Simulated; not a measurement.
# Ga2CdSe4, a composed functional: a self-consistent calculation at fixed positions

Program: an electronic-structure code (development build), plane waves with its own PAW datasets. The cell is a known structure type with other elements put in, then strained and with its atoms displaced. It was generated, and needn't be a real material.

## Input

Lengths are in Å, energies in eV and positions fractional. Keys for the starting density, mixing and convergence are left out.

```yaml
crystal:
  lattice:
    - [0.025092, 5.823664, -0.036972]
    - [5.805489, 0.025092, 0.040268]
    - [2.878915, 2.957776, -5.260171]
  atoms:
    - { symbol: Ga, position: [0.500195, 0.451177, 0.990002] }
    - { symbol: Ga, position: [0.725925, 0.254243, 0.513954] }
    - { symbol: Cd, position: [0.039839, 0.061375, 0.968245] }
    - { symbol: Se, position: [0.408734, 0.407293, 0.740351] }
    - { symbol: Se, position: [0.646452, 0.094009, 0.294316] }
    - { symbol: Se, position: [0.906121, 0.912923, 0.725884] }
    - { symbol: Se, position: [0.116292, 0.584798, 0.278599] }
kpoints:
  mp_grid: { grid: [4, 4, 4], shift: [0.0, 0.0, 0.0] }
magnetization:
  spin_polarized: false
scf:
  occupations: { method: cold, width: 0.0694 }
  lower_state_search: "off"
hamiltonian:
  pseudopotentials: { kind: paw }
  xc:
    exchange: { pbe: { weight: 1.0, kappa: 0.563, mu: 0.2524 } }
    correlation: { pbe: { weight: 1.0, beta: 0.0437 } }
basis:
  ecutwfc: 420
```

## Result

- Free energy: -37829.2665 eV per cell, -5404.1809 eV per atom (its zero depends on the PAW datasets)
- Energy extrapolated to zero smearing: -37829.2665 eV per cell
- Valence electrons: 110
- k-points at the start of the run: 36
- Spin: not polarised

Electrons near each atom are the smooth valence density's integral over a sphere (radii in Å: Ga 1.40, Cd 1.40, Se 1.40). The spheres may overlap, only waves up to 11 Å⁻¹ are summed, and the values aren't ionic charges.

| Atom | Electrons |
|---|---|
| Ga 1 | 12.19 |
| Ga 2 | 12.47 |
| Cd 3 | 18.99 |
| Se 4 | 15.54 |
| Se 5 | 15.19 |
| Se 6 | 15.01 |
| Se 7 | 15.04 |

Long-wave Fourier components of the smooth valence density, as its integral over the cell times exp(-iG·r), in electrons:

| h k l | d, Å | Re | Im |
|---|---|---|---|
| 0 0 1 | 5.261 | 7.59 | 5.57 |
| 1 0 1 | 5.123 | 7.42 | -16.9 |
| 0 1 0 | 5.113 | 4.82 | -21.9 |
| 1 0 0 | 5.068 | 5.66 | 8.69 |
| 0 1 1 | 5.053 | 5.51 | 4.99 |
| 1 1 1 | 4.129 | 14.5 | 3.55 |
| 1 -1 0 | 4.093 | 16.1 | 4.30 |
| 1 -1 1 | 3.260 | 39.9 | 46.1 |
| 1 1 0 | 3.250 | 35.0 | 38.8 |
| 1 1 2 | 3.247 | 20.8 | -43.7 |
| 1 -1 -1 | 3.202 | 28.9 | -47.2 |
| 1 0 2 | 3.022 | 2.21 | 7.07 |
| 0 1 -1 | 3.021 | 0.22 | -1.15 |
| 1 0 -1 | 2.988 | 3.67 | -13.7 |

This state isn't known to be the ground state.
